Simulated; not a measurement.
# PrCu5, a composed functional +U: a self-consistent calculation at fixed positions

Program: an electronic-structure code (development build), plane waves with its own PAW datasets. The cell is a known structure type with other elements put in, at an estimated volume. It was generated, and needn't be a real material.

## Input

Lengths are in Å, energies in eV and positions fractional. Keys for the starting density, mixing and convergence are left out.

```yaml
crystal:
  lattice:
    - [0.0, 3.459897, 3.459897]
    - [3.459897, 0.0, 3.459897]
    - [3.459897, 3.459897, 0.0]
  atoms:
    - { symbol: Pr, position: [0.0, 0.0, 0.0] }
    - { symbol: Cu, position: [0.625, 0.625, 0.625] }
    - { symbol: Cu, position: [0.125, 0.625, 0.625] }
    - { symbol: Cu, position: [0.625, 0.625, 0.125] }
    - { symbol: Cu, position: [0.625, 0.125, 0.625] }
    - { symbol: Cu, position: [0.25, 0.25, 0.25] }
kpoints:
  mp_grid: { grid: [5, 5, 5], shift: [0.0, 0.0, 0.0] }
magnetization:
  spin_polarized: false
scf:
  occupations: { method: fermi_dirac }
hamiltonian:
  pseudopotentials: { kind: paw }
  xc: { exchange: { rpbe: 0.86, slater: 0.14 }, correlation: lyp }
  hubbard:
    projectors: all-electron-ortho-atomic
    sites:
      - { species: Cu, l: d, u: 1.96, j: 0.74 }
      - { species: Pr, l: f, u: 7.37, j: 0.93 }
basis:
  ecutwfc: 420
```

## Result

- Free energy: -39976.8812 eV per cell, -6662.8135 eV per atom (its zero depends on the PAW datasets)
- Energy extrapolated to zero smearing: -39976.8301 eV per cell
- Valence electrons: 108
- k-points at the start of the run: 63 (the crystal's symmetry wasn't imposed)
- Spin: not polarised

Electrons near each atom are the smooth valence density's integral over a sphere (radii in Å: Pr 1.40, Cu 1.40). The spheres may overlap, only waves up to 11 Å⁻¹ are summed, and the values aren't ionic charges.

| Atom | Electrons |
|---|---|
| Pr 1 | 10.53 |
| Cu 2 | 18.97 |
| Cu 3 | 18.97 |
| Cu 4 | 18.97 |
| Cu 5 | 18.97 |
| Cu 6 | 18.39 |

Eigenvalues of the Hubbard occupation matrices (for one spin):

- Pr 1 4f: 0.01 0.01 0.01 0.01 0.01 0.01 0.99
- Cu 2 3d: 0.97 0.97 0.98 0.98 0.98
- Cu 3 3d: 0.97 0.97 0.98 0.98 0.98
- Cu 4 3d: 0.97 0.97 0.98 0.98 0.98
- Cu 5 3d: 0.97 0.97 0.98 0.98 0.98
- Cu 6 3d: 0.97 0.97 0.98 0.98 0.98

Long-wave Fourier components of the smooth valence density, as the integral over the cell of the density times exp(-iG·r), in electrons:

| h k l | d, Å | Re | Im |
|---|---|---|---|
| 0 0 1 | 3.995 | -15.1 | 6.71 |
| 0 1 0 | 3.995 | -15.1 | 6.71 |
| 1 0 0 | 3.995 | -15.1 | 6.71 |
| 1 1 1 | 3.995 | -15.1 | -6.71 |
| 0 1 1 | 3.460 | -8.78 | 0.00 |
| 1 0 1 | 3.460 | -8.78 | 0.00 |
| 1 1 0 | 3.460 | -8.78 | 0.00 |
| 0 1 -1 | 2.446 | 17.0 | 0.00 |
| 1 0 -1 | 2.446 | 17.0 | 0.00 |
| 1 1 2 | 2.446 | 17.0 | 0.00 |
| 1 2 1 | 2.446 | 17.0 | 0.00 |
| 1 -1 0 | 2.446 | 17.0 | 0.00 |
| 2 1 1 | 2.446 | 17.0 | 0.00 |
| 0 1 2 | 2.086 | 19.3 | 28.3 |

This state isn't known to be the ground state. Spin polarisation was switched off, and a magnetic state may lie much lower.
